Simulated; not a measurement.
# AsCa3Cl3, a composed functional: a self-consistent calculation at fixed positions

Program: an electronic-structure code (development build), plane waves with its own PAW datasets. The cell is a known structure type with other elements put in, at an estimated volume. It was generated, and needn't be a real material.

## Input

Lengths are in Å, energies in eV and positions fractional. Keys for the starting density, mixing and convergence are left out.

```yaml
crystal:
  lattice:
    - [5.786423, 0.0, 0.0]
    - [0.0, 5.786423, 0.0]
    - [0.0, 0.0, 5.786423]
  atoms:
    - { symbol: As, position: [0.0, 0.0, 0.0] }
    - { symbol: Ca, position: [0.5, 0.0, 0.0] }
    - { symbol: Ca, position: [0.0, 0.5, 0.0] }
    - { symbol: Ca, position: [0.0, 0.0, 0.5] }
    - { symbol: Cl, position: [0.0, 0.5, 0.5] }
    - { symbol: Cl, position: [0.5, 0.0, 0.5] }
    - { symbol: Cl, position: [0.5, 0.5, 0.0] }
kpoints:
  mp_grid: { grid: [3, 3, 3], shift: [0.5, 0.5, 0.5] }
magnetization:
  spin_polarized: false
scf:
  occupations: { method: fermi_dirac, width: 0.049 }
  lower_state_search: "off"
hamiltonian:
  pseudopotentials: { kind: paw }
  xc: { exchange: r2scan, correlation: pbe }
basis:
  ecutwfc: 500
```

## Result

- Free energy: -13596.6039 eV per cell, -1942.3720 eV per atom (its zero depends on the PAW datasets)
- Energy extrapolated to zero smearing: -13596.6039 eV per cell
- Valence electrons: 66
- k-points at the start of the run: 4
- Spin: not polarised

Electrons near each atom are the smooth valence density's integral over a sphere (radii in Å: As 1.40, Ca 1.40, Cl 1.28). The spheres may overlap, only waves up to 11 Å⁻¹ are summed, and the values aren't ionic charges.

| Atom | Electrons |
|---|---|
| As 1 | 14.31 |
| Ca 2 | 8.36 |
| Ca 3 | 8.36 |
| Ca 4 | 8.36 |
| Cl 5 | 6.28 |
| Cl 6 | 6.28 |
| Cl 7 | 6.28 |

Long-wave Fourier components of the smooth valence density, as its integral over the cell times exp(-iG·r), in electrons:

| h k l | d, Å | Re | Im |
|---|---|---|---|
| 0 0 1 | 5.786 | 15.7 | 0.00 |
| 0 1 0 | 5.786 | 15.7 | 0.00 |
| 1 0 0 | 5.786 | 15.7 | 0.00 |
| 0 1 1 | 4.092 | 0.48 | 0.00 |
| 0 1 -1 | 4.092 | 0.48 | 0.00 |
| 1 0 1 | 4.092 | 0.48 | 0.00 |
| 1 0 -1 | 4.092 | 0.48 | 0.00 |
| 1 1 0 | 4.092 | 0.48 | 0.00 |
| 1 -1 0 | 4.092 | 0.48 | 0.00 |
| 1 1 1 | 3.341 | 4.94 | 0.00 |
| 1 1 -1 | 3.341 | 4.94 | 0.00 |
| 1 -1 1 | 3.341 | 4.94 | 0.00 |
| 1 -1 -1 | 3.341 | 4.94 | 0.00 |
| 0 0 2 | 2.893 | 36.3 | 0.00 |

This state isn't known to be the ground state.
